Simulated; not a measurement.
# TlHg2F6Mo, PBE: a self-consistent calculation at fixed positions

Program: an electronic-structure code (development build), plane waves with its own PAW datasets. The cell is a known structure type with other elements put in, then strained and with its atoms displaced. It was generated, and needn't be a real material.

## Input

Lengths are in Å, energies in eV and positions fractional. Keys for the starting density, mixing and convergence are left out.

```yaml
crystal:
  lattice:
    - [-0.067574, 4.335491, 4.466394]
    - [4.194153, -0.079639, 4.478459]
    - [4.173243, 4.326646, -0.058729]
  atoms:
    - { symbol: Tl, position: [0.486835, 0.502301, 0.49379] }
    - { symbol: Hg, position: [0.254072, 0.2539, 0.252341] }
    - { symbol: Hg, position: [0.728279, 0.743355, 0.773249] }
    - { symbol: F, position: [0.786552, 0.213507, 0.217582] }
    - { symbol: F, position: [0.222296, 0.778489, 0.22416] }
    - { symbol: F, position: [0.218598, 0.75123, 0.792601] }
    - { symbol: F, position: [0.771087, 0.224765, 0.791175] }
    - { symbol: F, position: [0.219326, 0.214487, 0.783644] }
    - { symbol: F, position: [0.793024, 0.774302, 0.209252] }
    - { symbol: Mo, position: [0.012628, 0.00407, 0.983623] }
kpoints:
  mp_grid: { grid: [4, 4, 4], shift: [0.0, 0.0, 0.5] }
magnetization:
  spin_polarized: false
scf:
  occupations: { method: fermi_dirac }
  lower_state_search: "off"
hamiltonian:
  pseudopotentials: { kind: paw }
  xc: pbe
basis:
  ecutwfc: 420
```

## Result

- Free energy: -48876.7790 eV per cell, -4887.6779 eV per atom (its zero depends on the PAW datasets)
- Energy extrapolated to zero smearing: -48876.6499 eV per cell
- Valence electrons: 109
- k-points at the start of the run: 32
- Spin: not polarised

Electrons near each atom are the smooth valence density's integral over a sphere (radii in Å: Tl 1.40, Hg 1.40, F 0.96, Mo 1.40). The spheres may overlap, only waves up to 11 Å⁻¹ are summed, and the values aren't ionic charges.

| Atom | Electrons |
|---|---|
| Tl 1 | 11.26 |
| Hg 2 | 18.51 |
| Hg 3 | 18.52 |
| F 4 | 6.74 |
| F 5 | 6.71 |
| F 6 | 6.75 |
| F 7 | 6.71 |
| F 8 | 6.73 |
| F 9 | 6.67 |
| Mo 10 | 13.48 |

Long-wave Fourier components of the smooth valence density, as its integral over the cell times exp(-iG·r), in electrons:

| h k l | d, Å | Re | Im |
|---|---|---|---|
| 0 1 0 | 5.076 | 5.59 | 0.15 |
| 1 0 0 | 5.060 | 5.55 | -1.87 |
| 0 0 1 | 5.041 | 11.4 | 0.29 |
| 1 1 1 | 4.954 | 8.93 | -1.02 |
| 1 1 0 | 4.501 | 1.17 | -1.07 |
| 1 0 1 | 4.370 | 0.75 | 1.65 |
| 0 1 1 | 4.217 | 0.90 | 2.28 |
| 0 1 -1 | 3.161 | 31.5 | 2.01 |
| 2 1 1 | 3.110 | 30.9 | 2.62 |
| 1 0 -1 | 3.094 | 31.2 | 3.58 |
| 1 -1 0 | 3.066 | 30.5 | 1.63 |
| 1 2 1 | 3.061 | 30.4 | -2.63 |
| 1 1 2 | 3.003 | 30.2 | 0.32 |
| 1 1 -1 | 2.705 | -4.29 | -1.46 |

This state isn't known to be the ground state.
